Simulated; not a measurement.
# Se2Cr, PBE: a self-consistent calculation at fixed positions

Program: an electronic-structure code (development build), plane waves with its own PAW datasets. The cell matches entry 4342498 of the Crystallography Open Database, at 1.018 times its volume per atom.

## Input

Lengths are in Å, energies in eV and positions fractional. Keys for the starting density, mixing and convergence are left out.

```yaml
crystal:
  lattice:
    - [3.10394, 1.81357, 0.0]
    - [3.10394, -1.81357, 0.0]
    - [1.04965, 0.0, -11.493666]
  atoms:
    - { symbol: Se, position: [0.3142, 0.3142, 0.124] }
    - { symbol: Se, position: [0.6858, 0.6858, 0.876] }
    - { symbol: Cr, position: [0.0, 0.0, 0.0] }
kpoints:
  mp_grid: { grid: [6, 6, 2], shift: [0.0, 0.0, 0.0] }
magnetization:
  spin_polarized: false
scf:
  occupations: { method: gaussian, width: 0.1969 }
  lower_state_search: "off"
hamiltonian:
  pseudopotentials: { kind: paw }
  xc: pbe
basis:
  ecutwfc: 420
```

## Result

- Free energy: -14316.4102 eV per cell, -4772.1367 eV per atom (its zero depends on the PAW datasets)
- Energy extrapolated to zero smearing: -14316.3640 eV per cell
- Valence electrons: 46
- k-points at the start of the run: 26
- Spin: not polarised

Electrons near each atom are the smooth valence density's integral over a sphere (radii in Å: Se 1.40, Cr 1.40). The spheres may overlap, only waves up to 11 Å⁻¹ are summed, and the values aren't ionic charges.

| Atom | Electrons |
|---|---|
| Se 1 | 14.95 |
| Se 2 | 14.95 |
| Cr 3 | 13.35 |

Long-wave Fourier components of the smooth valence density, as the integral over the cell of the density times exp(-iG·r), in electrons:

| h k l | d, Å | Re | Im |
|---|---|---|---|
| 0 0 1 | 11.494 | 35.6 | 0.00 |
| 0 0 2 | 5.747 | 12.6 | 0.00 |
| 0 0 3 | 3.831 | -6.48 | 0.00 |
| 0 1 0 | 3.128 | 0.85 | 0.00 |
| 1 0 0 | 3.128 | 0.85 | 0.00 |
| 1 1 0 | 3.091 | -5.79 | 0.00 |
| 1 1 1 | 3.055 | 9.79 | 0.00 |
| 0 1 1 | 3.054 | -10.9 | 0.00 |
| 1 0 1 | 3.054 | -10.9 | 0.00 |
| 0 1 -1 | 2.984 | 17.2 | 0.00 |
| 1 0 -1 | 2.984 | 17.2 | 0.00 |
| 1 1 -1 | 2.919 | -12.2 | 0.00 |
| 0 0 4 | 2.873 | -12.0 | 0.00 |
| 1 1 2 | 2.832 | 23.8 | 0.00 |

This state isn't known to be the ground state. Spin polarisation was switched off, and a magnetic state may lie much lower.
